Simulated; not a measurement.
# KNbO3, HSE06: a self-consistent calculation at fixed positions

Program: an electronic-structure code (development build), plane waves with its own PAW datasets. The cell is a known structure type with other elements put in, then strained and with its atoms displaced. It was generated, and needn't be a real material.

## Input

Lengths are in Å, energies in eV and positions fractional. Keys for the starting density, mixing and convergence are left out.

```yaml
crystal:
  lattice:
    - [4.293453, -0.000207, 0.004173]
    - [-0.000207, 4.274375, 0.009712]
    - [0.004173, 0.009712, 4.306939]
  atoms:
    - { symbol: K, position: [0.963616, 0.000587, 0.991976] }
    - { symbol: Nb, position: [0.508817, 0.520982, 0.479749], spin: 1.0 }
    - { symbol: O, position: [0.491962, 0.45476, 0.070667] }
    - { symbol: O, position: [0.96385, 0.476501, 0.514194] }
    - { symbol: O, position: [0.419268, 0.931709, 0.417086] }
kpoints:
  mp_grid: { grid: [3, 3, 3], shift: [0, 0, 0] }
magnetization:
  spin_polarized: true
scf:
  occupations: { method: fermi_dirac }
hamiltonian:
  pseudopotentials: { kind: paw }
  xc: hse06
basis:
  ecutwfc: 420
```

## Result

The hybrid ran on the mesh above. Its free energy and density were then corrected to a 4×4×4 mesh, by adding the change that a PBE run showed between the two meshes.

- Free energy: -7798.4755 eV per cell, -1559.6951 eV per atom (its zero depends on the PAW datasets)
- Valence electrons: 40
- k-points at the start of the run: 14
- Spin: collinear, with every site's spin moment under 0.01 μB

Electrons near each atom are the smooth valence density's integral over a sphere (radii in Å: K 1.40, Nb 1.40, O 0.95). The spheres may overlap, only waves up to 11 Å⁻¹ are summed, and the values aren't ionic charges.

| Atom | Electrons |
|---|---|
| K 1 | 7.84 |
| Nb 2 | 11.99 |
| O 3 | 5.77 |
| O 4 | 5.68 |
| O 5 | 5.74 |

Long-wave Fourier components of the smooth valence density, as the integral over the cell of the density times exp(-iG·r), in electrons:

| h k l | d, Å | Re | Im |
|---|---|---|---|
| 0 0 1 | 4.307 | -7.42 | -5.39 |
| 1 0 0 | 4.293 | -7.17 | 0.35 |
| 0 1 0 | 4.274 | -7.80 | 1.12 |
| 1 0 1 | 3.044 | 5.13 | 7.01 |
| 0 1 1 | 3.041 | 9.15 | -2.53 |
| 1 0 -1 | 3.038 | 7.76 | -4.12 |
| 1 -1 0 | 3.029 | 6.84 | -0.09 |
| 1 1 0 | 3.029 | 8.86 | -4.07 |
| 0 1 -1 | 3.027 | 7.98 | -3.67 |
| 1 1 1 | 2.483 | 6.77 | 6.03 |
| 1 -1 -1 | 2.480 | 9.97 | 0.85 |
| 1 -1 1 | 2.476 | 8.98 | -0.29 |
| 1 1 -1 | 2.472 | 8.79 | 8.52 |
| 0 0 2 | 2.153 | 14.5 | 1.03 |

This state isn't known to be the ground state.
